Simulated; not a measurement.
# I2PtS2, PBEsol: a self-consistent calculation at fixed positions

Program: an electronic-structure code (development build), plane waves with its own PAW datasets. The cell is a known structure type with other elements put in, at an estimated volume. It was generated, and needn't be a real material.

## Input

Lengths are in Å, energies in eV and positions fractional. Keys for the starting density, mixing and convergence are left out.

```yaml
crystal:
  lattice:
    - [0.0, 0.0, 3.668509]
    - [4.787456, -3.617416, 1.834255]
    - [4.787456, 3.617416, -1.834255]
  atoms:
    - { symbol: I, position: [0.5, 0.692, 0.692] }
    - { symbol: I, position: [0.5, 0.308, 0.308] }
    - { symbol: Pt, position: [0.0, 0.0, 0.0] }
    - { symbol: S, position: [0.716, 0.784, 0.216] }
    - { symbol: S, position: [0.284, 0.216, 0.784] }
kpoints:
  mp_grid: { grid: [6, 3, 3], shift: [0.0, 0.0, 0.0] }
magnetization:
  spin_polarized: false
scf:
  occupations: { method: gaussian, width: 0.0452 }
  lower_state_search: "off"
hamiltonian:
  pseudopotentials: { kind: paw }
  xc: pbesol
basis:
  ecutwfc: 420
```

## Result

- Free energy: -29016.6923 eV per cell, -5803.3385 eV per atom (its zero depends on the PAW datasets)
- Energy extrapolated to zero smearing: -29016.6866 eV per cell
- Valence electrons: 64
- k-points at the start of the run: 20
- Spin: not polarised

Electrons near each atom are the smooth valence density's integral over a sphere (radii in Å: I 1.40, Pt 1.40, S 1.32). The spheres may overlap, only waves up to 11 Å⁻¹ are summed, and the values aren't ionic charges.

| Atom | Electrons |
|---|---|
| I 1 | 14.89 |
| I 2 | 14.89 |
| Pt 3 | 16.96 |
| S 4 | 5.14 |
| S 5 | 5.14 |

Long-wave Fourier components of the smooth valence density, as its integral over the cell times exp(-iG·r), in electrons:

| h k l | d, Å | Re | Im |
|---|---|---|---|
| 0 0 1 | 5.772 | 7.20 | 0.00 |
| 0 1 0 | 5.772 | 7.20 | 0.00 |
| 0 1 1 | 4.787 | 2.85 | 0.00 |
| 0 1 -1 | 3.617 | 29.6 | 0.00 |
| 1 0 -1 | 3.426 | 13.9 | 0.00 |
| 1 1 0 | 3.426 | 13.9 | 0.00 |
| 1 0 0 | 3.272 | -11.1 | 0.00 |
| 1 1 -1 | 3.272 | -11.1 | 0.00 |
| 0 1 2 | 2.920 | 29.0 | 0.00 |
| 0 2 1 | 2.920 | 29.0 | 0.00 |
| 0 0 2 | 2.886 | -8.28 | 0.00 |
| 0 2 0 | 2.886 | -8.28 | 0.00 |
| 1 0 -2 | 2.701 | 22.5 | 0.00 |
| 1 1 1 | 2.701 | 22.5 | 0.00 |

This state isn't known to be the ground state.
